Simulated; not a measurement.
# Sr2Cd4Sb4, r2SCAN: a self-consistent calculation at fixed positions

Program: an electronic-structure code (development build), plane waves with its own PAW datasets. The cell is strained, with displaced atoms. It was generated, and needn't be a real material.

## Input

Lengths are in Å, energies in eV and positions fractional. Keys for the starting density, mixing and convergence are left out.

```yaml
crystal:
  lattice:
    - [7.120986, 4.042865, -0.029917]
    - [-2.388503, 4.06857, -0.032214]
    - [0.001908, -0.060687, 7.784633]
  atoms:
    - { symbol: Sr, position: [0.998636, 0.012546, 0.006344] }
    - { symbol: Sr, position: [0.505198, 0.510092, 0.989245] }
    - { symbol: Cd, position: [0.169051, 0.500563, 0.638283] }
    - { symbol: Cd, position: [0.681188, 0.996189, 0.630114] }
    - { symbol: Cd, position: [0.348014, 0.00416, 0.380843] }
    - { symbol: Cd, position: [0.829738, 0.492852, 0.372039] }
    - { symbol: Sb, position: [0.164675, 0.52672, 0.247941] }
    - { symbol: Sb, position: [0.672438, 0.004471, 0.245973] }
    - { symbol: Sb, position: [0.351226, 0.996636, 0.737413] }
    - { symbol: Sb, position: [0.818614, 0.483787, 0.748646] }
kpoints:
  mp_grid: { grid: [3, 4, 3], shift: [0.0, 0.5, 0.0] }
magnetization:
  spin_polarized: false
scf:
  occupations: { method: gaussian, width: 0.28 }
  lower_state_search: "off"
hamiltonian:
  pseudopotentials: { kind: paw }
  xc: r2scan
basis:
  ecutwfc: 500
```

## Result

- Free energy: -66185.6722 eV per cell, -6618.5672 eV per atom (its zero depends on the PAW datasets)
- Energy extrapolated to zero smearing: -66185.6718 eV per cell
- Valence electrons: 160
- k-points at the start of the run: 18
- Spin: not polarised

Electrons near each atom are the smooth valence density's integral over a sphere (radii in Å: Sr 1.40, Cd 1.40, Sb 1.40). The spheres may overlap, only waves up to 11 Å⁻¹ are summed, and the values aren't ionic charges.

| Atom | Electrons |
|---|---|
| Sr 1 | 8.00 |
| Sr 2 | 8.02 |
| Cd 3 | 18.66 |
| Cd 4 | 18.78 |
| Cd 5 | 18.72 |
| Cd 6 | 18.72 |
| Sb 7 | 13.22 |
| Sb 8 | 13.26 |
| Sb 9 | 13.27 |
| Sb 10 | 13.28 |

Long-wave Fourier components of the smooth valence density, as its integral over the cell times exp(-iG·r), in electrons:

| h k l | d, Å | Re | Im |
|---|---|---|---|
| 1 0 0 | 8.188 | -2.39 | 3.89 |
| 0 0 1 | 7.784 | -35.0 | 1.86 |
| 1 0 -1 | 5.663 | 1.24 | 1.59 |
| 1 0 1 | 5.620 | 1.92 | -1.61 |
| 0 1 0 | 4.717 | 0.20 | -0.14 |
| 1 -1 0 | 4.113 | -44.0 | 2.15 |
| 2 0 0 | 4.094 | -42.1 | 2.55 |
| 1 1 0 | 4.062 | -37.7 | 0.88 |
| 0 1 -1 | 4.059 | -3.15 | 1.15 |
| 0 1 1 | 4.010 | -0.61 | -0.33 |
| 0 0 2 | 3.892 | -34.2 | -2.16 |
| 1 -1 1 | 3.649 | 27.9 | 3.61 |
| 2 0 -1 | 3.635 | 30.6 | -1.77 |
| 1 -1 -1 | 3.624 | 35.7 | 0.18 |

This state isn't known to be the ground state.
